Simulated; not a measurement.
# LiRb2OsO6, a composed functional: a self-consistent calculation at fixed positions

Program: an electronic-structure code (development build), plane waves with its own PAW datasets. The cell is a known structure type with other elements put in, at an estimated volume. It was generated, and needn't be a real material.

## Input

Lengths are in Å, energies in eV and positions fractional. Keys for the starting density, mixing and convergence are left out.

```yaml
crystal:
  lattice:
    - [0.0, 4.21447106, 4.21447106]
    - [4.21447106, 0.0, 4.21447106]
    - [4.21447106, 4.21447106, 0.0]
  atoms:
    - { symbol: Li, position: [0.5, 0.5, 0.5] }
    - { symbol: Rb, position: [0.25, 0.25, 0.25] }
    - { symbol: Rb, position: [0.75, 0.75, 0.75] }
    - { symbol: Os, position: [0.0, 0.0, 0.0] }
    - { symbol: O, position: [0.767, 0.233, 0.233] }
    - { symbol: O, position: [0.233, 0.767, 0.233] }
    - { symbol: O, position: [0.233, 0.767, 0.767] }
    - { symbol: O, position: [0.767, 0.233, 0.767] }
    - { symbol: O, position: [0.233, 0.233, 0.767] }
    - { symbol: O, position: [0.767, 0.767, 0.233] }
kpoints:
  mp_grid: { grid: [4, 4, 4], shift: [0.0, 0.0, 0.0] }
magnetization:
  spin_polarized: false
scf:
  occupations: { method: fermi_dirac }
  lower_state_search: "off"
hamiltonian:
  pseudopotentials: { kind: paw }
  xc: { exchange: b88, correlation: pbe }
basis:
  ecutwfc: 420
```

## Result

- Free energy: -21597.1341 eV per cell, -2159.7134 eV per atom (its zero depends on the PAW datasets)
- Energy extrapolated to zero smearing: -21597.0232 eV per cell
- Valence electrons: 73
- k-points at the start of the run: 8
- Spin: not polarised

Electrons near each atom are the smooth valence density's integral over a sphere (radii in Å: Li 1.40, Rb 1.40, Os 1.40, O 0.95). The spheres may overlap, only waves up to 11 Å⁻¹ are summed, and the values aren't ionic charges.

| Atom | Electrons |
|---|---|
| Li 1 | 2.69 |
| Rb 2 | 7.50 |
| Rb 3 | 7.50 |
| Os 4 | 15.31 |
| O 5 | 5.53 |
| O 6 | 5.53 |
| O 7 | 5.53 |
| O 8 | 5.53 |
| O 9 | 5.53 |
| O 10 | 5.53 |

Long-wave Fourier components of the smooth valence density, as its integral over the cell times exp(-iG·r), in electrons:

| h k l | d, Å | Re | Im |
|---|---|---|---|
| 0 0 1 | 4.867 | 13.4 | 0.00 |
| 0 1 0 | 4.867 | 13.4 | 0.00 |
| 1 0 0 | 4.867 | 13.4 | 0.00 |
| 1 1 1 | 4.867 | 13.4 | 0.00 |
| 0 1 1 | 4.215 | 12.4 | 0.00 |
| 1 0 1 | 4.215 | 12.4 | 0.00 |
| 1 1 0 | 4.215 | 12.4 | 0.00 |
| 0 1 -1 | 2.980 | 10.3 | 0.00 |
| 1 0 -1 | 2.980 | 10.3 | 0.00 |
| 1 1 2 | 2.980 | 10.3 | 0.00 |
| 1 2 1 | 2.980 | 10.3 | 0.00 |
| 1 -1 0 | 2.980 | 10.3 | 0.00 |
| 2 1 1 | 2.980 | 10.3 | 0.00 |
| 1 1 -1 | 2.541 | 4.76 | 0.00 |

This state isn't known to be the ground state.
